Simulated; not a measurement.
# I2O4Eu2Pb2, a composed functional: a self-consistent calculation at fixed positions

Program: an electronic-structure code (development build), plane waves with its own PAW datasets. The cell is a known structure type with other elements put in, at an estimated volume. It was generated, and needn't be a real material.

## Input

Lengths are in Å, energies in eV and positions fractional. Keys for the starting density, mixing and convergence are left out.

```yaml
crystal:
  lattice:
    - [5.834474, 0.0, 0.0]
    - [2.917237, -6.72361, 0.0]
    - [0.0, 0.0, -5.69935]
  atoms:
    - { symbol: I, position: [0.7445, 0.511, 0.75] }
    - { symbol: I, position: [0.2555, 0.489, 0.25] }
    - { symbol: O, position: [0.247, 0.0, 0.0] }
    - { symbol: O, position: [0.753, 0.0, 0.5] }
    - { symbol: O, position: [0.753, 0.0, 0.0] }
    - { symbol: O, position: [0.247, 0.0, 0.5] }
    - { symbol: Eu, position: [0.405, 0.19, 0.75] }
    - { symbol: Eu, position: [0.595, 0.81, 0.25] }
    - { symbol: Pb, position: [0.0739, 0.8522, 0.75] }
    - { symbol: Pb, position: [0.9261, 0.1478, 0.25] }
kpoints:
  mp_grid: { grid: [4, 3, 3], shift: [0.5, 0.0, 0.0] }
magnetization:
  spin_polarized: false
scf:
  occupations: { method: fermi_dirac }
hamiltonian:
  pseudopotentials: { kind: paw }
  xc: { exchange: r2scan, correlation: pbe }
basis:
  ecutwfc: 500
```

## Result

- Free energy: -58722.3273 eV per cell, -5872.2327 eV per atom (its zero depends on the PAW datasets)
- Energy extrapolated to zero smearing: -58722.2921 eV per cell
- Valence electrons: 120
- k-points at the start of the run: 18 (the crystal's symmetry wasn't imposed)
- Spin: not polarised

Electrons near each atom are the smooth valence density's integral over a sphere (radii in Å: I 1.40, O 0.95, Eu 1.40, Pb 1.40). The spheres may overlap, only waves up to 11 Å⁻¹ are summed, and the values aren't ionic charges.

| Atom | Electrons |
|---|---|
| I 1 | 15.14 |
| I 2 | 15.14 |
| O 3 | 5.71 |
| O 4 | 5.71 |
| O 5 | 5.71 |
| O 6 | 5.71 |
| Eu 7 | 14.54 |
| Eu 8 | 14.54 |
| Pb 9 | 12.04 |
| Pb 10 | 12.04 |

Long-wave Fourier components of the smooth valence density, as its integral over the cell times exp(-iG·r), in electrons:

| h k l | d, Å | Re | Im |
|---|---|---|---|
| 0 1 0 | 6.724 | 18.0 | 0.00 |
| 1 0 0 | 5.352 | -3.16 | 0.00 |
| 1 1 0 | 5.352 | -3.16 | 0.00 |
| 0 1 1 | 4.348 | 4.84 | 0.00 |
| 0 1 -1 | 4.348 | -4.84 | 0.00 |
| 1 0 1 | 3.902 | -3.12 | 0.00 |
| 1 0 -1 | 3.902 | 3.13 | 0.00 |
| 1 1 1 | 3.902 | 3.13 | 0.00 |
| 1 1 -1 | 3.902 | -3.13 | 0.00 |
| 1 2 0 | 3.554 | 10.1 | 0.00 |
| 1 -1 0 | 3.554 | 10.1 | 0.00 |
| 0 2 0 | 3.362 | 21.3 | 0.00 |
| 1 2 1 | 3.016 | -53.9 | 0.00 |
| 1 2 -1 | 3.016 | 53.9 | 0.00 |

This state isn't known to be the ground state.
